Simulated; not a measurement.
# Re4O8, r2SCAN: a self-consistent calculation at fixed positions

Program: an electronic-structure code (development build), plane waves with its own PAW datasets. The cell is disordered. It was generated, and needn't be a real material.

## Input

Lengths are in Å, energies in eV and positions fractional. Keys for the starting density, mixing and convergence are left out.

```yaml
crystal:
  lattice:
    - [5.909209, 0.643992, 1.350179]
    - [0.130201, 5.415713, 0.554788]
    - [-1.309271, -0.31194, 5.224466]
  atoms:
    - { symbol: Re, position: [0.949363, 0.282481, 0.436811] }
    - { symbol: Re, position: [0.543044, 0.514201, 0.079265] }
    - { symbol: Re, position: [0.375283, 0.77298, 0.564517] }
    - { symbol: Re, position: [0.912824, 0.735882, 0.789016] }
    - { symbol: O, position: [0.760506, 0.078684, 0.072422] }
    - { symbol: O, position: [0.208696, 0.851938, 0.122486] }
    - { symbol: O, position: [0.956044, 0.722165, 0.261391] }
    - { symbol: O, position: [0.433504, 0.107349, 0.241697] }
    - { symbol: O, position: [0.342811, 0.239975, 0.623429] }
    - { symbol: O, position: [0.710691, 0.940345, 0.397934] }
    - { symbol: O, position: [0.653286, 0.158039, 0.73132] }
    - { symbol: O, position: [0.136963, 0.103643, 0.849643] }
kpoints:
  mp_grid: { grid: [3, 4, 4], shift: [0.0, 0.5, 0.0] }
magnetization:
  spin_polarized: false
scf:
  occupations: { method: fermi_dirac }
  lower_state_search: "off"
hamiltonian:
  pseudopotentials: { kind: paw }
  xc: r2scan
basis:
  ecutwfc: 500
```

## Result

- Free energy: -48024.5698 eV per cell, -4002.0475 eV per atom (its zero depends on the PAW datasets)
- Energy extrapolated to zero smearing: -48024.3264 eV per cell
- Valence electrons: 108
- k-points at the start of the run: 24
- Spin: not polarised

Electrons near each atom are the smooth valence density's integral over a sphere (radii in Å: Re 1.40, O 0.95). The spheres may overlap, only waves up to 11 Å⁻¹ are summed, and the values aren't ionic charges.

| Atom | Electrons |
|---|---|
| Re 1 | 12.75 |
| Re 2 | 12.81 |
| Re 3 | 12.80 |
| Re 4 | 12.80 |
| O 5 | 5.32 |
| O 6 | 5.30 |
| O 7 | 5.31 |
| O 8 | 5.29 |
| O 9 | 5.28 |
| O 10 | 5.33 |
| O 11 | 5.29 |
| O 12 | 5.28 |

Long-wave Fourier components of the smooth valence density, as the integral over the cell of the density times exp(-iG·r), in electrons:

| h k l | d, Å | Re | Im |
|---|---|---|---|
| 1 0 0 | 6.023 | -0.33 | 5.48 |
| 0 0 1 | 5.389 | -5.62 | -0.54 |
| 0 1 0 | 5.379 | 10.1 | 5.66 |
| 1 1 0 | 4.354 | 6.43 | -0.05 |
| 1 0 -1 | 4.083 | -6.36 | 0.60 |
| 1 0 1 | 3.952 | 0.11 | 8.52 |
| 0 1 1 | 3.885 | -6.43 | 5.71 |
| 1 -1 0 | 3.740 | -1.15 | -4.14 |
| 0 1 -1 | 3.733 | -1.49 | 2.51 |
| 1 1 1 | 3.401 | 7.21 | 3.64 |
| 1 1 -1 | 3.372 | 13.4 | 12.3 |
| 1 -1 -1 | 3.144 | 11.0 | -19.5 |
| 2 0 0 | 3.011 | 7.97 | 13.4 |
| 1 -1 1 | 3.006 | 17.4 | -10.6 |

This state isn't known to be the ground state.
